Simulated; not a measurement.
# CH4, r2SCAN: a self-consistent calculation at fixed positions

Program: an electronic-structure code (development build), plane waves with its own PAW datasets. The system is an isolated atom, molecule or cluster in a periodic box.

## Input

Lengths are in Å, energies in eV and positions fractional. Keys for the starting density, mixing and convergence are left out.

```yaml
crystal:
  lattice:
    - [11.104324, 0.0, 0.0]
    - [0.0, 10.982885, 0.0]
    - [0.0, 0.0, 11.198615]
  atoms:
    - { symbol: C, position: [0.516807357, 0.489570446, 0.506604767] }
    - { symbol: H, position: [0.552186604, 0.431441373, 0.576869923] }
    - { symbol: H, position: [0.51531787, 0.443343689, 0.423130077] }
    - { symbol: H, position: [0.426723048, 0.520913637, 0.527285326] }
    - { symbol: H, position: [0.573276952, 0.568558627, 0.500496912] }
kpoints:
  mp_grid: { grid: [1, 1, 1], shift: [0.0, 0.0, 0.0] }
magnetization:
  spin_polarized: false
scf:
  occupations: { method: fermi_dirac, width: 0.0239 }
  lower_state_search: "off"
hamiltonian:
  pseudopotentials: { kind: paw }
  xc: r2scan
total_charge: 1
basis:
  ecutwfc: 500
```

## Result

- Free energy: -303.9372 eV per cell, -60.7874 eV per atom (its zero depends on the PAW datasets)
- Energy extrapolated to zero smearing: -303.9132 eV per cell
- Valence electrons: 7
- k-points at the start of the run: 1
- Spin: not polarised

Electrons near each atom are the smooth valence density's integral over a sphere (radii in Å: C 1.06, H 0.66). The spheres may overlap, only waves up to 11 Å⁻¹ are summed, and the values aren't ionic charges.

| Atom | Electrons |
|---|---|
| C 1 | 4.44 |
| H 2 | 0.79 |
| H 3 | 0.83 |
| H 4 | 0.78 |
| H 5 | 0.79 |

Long-wave Fourier components of the smooth valence density, as its integral over the cell times exp(-iG·r), in electrons:

| h k l | d, Å | Re | Im |
|---|---|---|---|
| 0 0 1 | 11.199 | -6.62 | 0.28 |
| 1 0 0 | 11.104 | -6.57 | 0.71 |
| 0 1 0 | 10.983 | -6.59 | -0.42 |
| 1 0 1 | 7.885 | 6.15 | -0.90 |
| 1 0 -1 | 7.885 | 6.28 | -0.42 |
| 0 1 1 | 7.841 | 6.23 | 0.09 |
| 0 1 -1 | 7.841 | 6.23 | 0.62 |
| 1 1 0 | 7.809 | 6.25 | -0.22 |
| 1 -1 0 | 7.809 | 6.13 | -1.06 |
| 1 1 1 | 6.405 | -5.85 | 0.50 |
| 1 1 -1 | 6.405 | -5.96 | -0.02 |
| 1 -1 1 | 6.405 | -5.75 | 1.15 |
| 1 -1 -1 | 6.405 | -5.85 | 0.77 |
| 0 0 2 | 5.599 | 5.59 | -0.50 |

This state isn't known to be the ground state.
